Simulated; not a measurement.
# Pd, r2SCAN: a self-consistent calculation at fixed positions

Program: an electronic-structure code (development build), plane waves with its own PAW datasets. The system is an isolated atom, molecule or cluster in a periodic box.

## Input

Lengths are in Å, energies in eV and positions fractional. Keys for the starting density, mixing and convergence are left out.

```yaml
crystal:
  lattice:
    - [11.0878, 0.0, 0.0]
    - [0.0, 11.138152, 0.0]
    - [0.0, 0.0, 11.005475]
  atoms:
    - { symbol: Pd, position: [0.837269, 0.687003, 0.762395] }
kpoints:
  mp_grid: { grid: [1, 1, 1], shift: [0.0, 0.0, 0.0] }
magnetization:
  spin_polarized: false
scf:
  occupations: { method: fermi_dirac, width: 0.0996 }
  lower_state_search: "off"
hamiltonian:
  pseudopotentials: { kind: paw }
  xc: r2scan
basis:
  ecutwfc: 500
```

## Result

- Free energy: -6981.6541 eV per cell, -6981.6541 eV per atom (its zero depends on the PAW datasets)
- Energy extrapolated to zero smearing: -6981.6433 eV per cell
- Valence electrons: 18
- k-points at the start of the run: 1
- Spin: not polarised

Electrons near each atom are the smooth valence density's integral over a sphere (radii in Å: Pd 1.40). The spheres may overlap, only waves up to 11 Å⁻¹ are summed, and the values aren't ionic charges.

| Atom | Electrons |
|---|---|
| Pd 1 | 17.04 |

Long-wave Fourier components of the smooth valence density, as its integral over the cell times exp(-iG·r), in electrons:

| h k l | d, Å | Re | Im |
|---|---|---|---|
| 0 1 0 | 11.138 | -6.71 | 16.1 |
| 1 0 0 | 11.088 | 9.07 | 14.8 |
| 0 0 1 | 11.005 | 1.35 | 17.3 |
| 1 1 0 | 7.858 | -16.6 | 2.56 |
| 1 -1 0 | 7.858 | 9.87 | -13.6 |
| 0 1 1 | 7.829 | -16.0 | -5.26 |
| 0 1 -1 | 7.829 | 15.0 | 7.67 |
| 1 0 1 | 7.811 | -13.6 | 9.86 |
| 1 0 -1 | 7.811 | 15.0 | -7.63 |
| 1 1 1 | 6.395 | -3.72 | -15.8 |
| 1 1 -1 | 6.395 | 1.21 | 16.2 |
| 1 -1 1 | 6.395 | 13.9 | 8.49 |
| 1 -1 -1 | 6.395 | -12.4 | -10.5 |
| 0 2 0 | 5.569 | -11.1 | -11.2 |

This state isn't known to be the ground state.
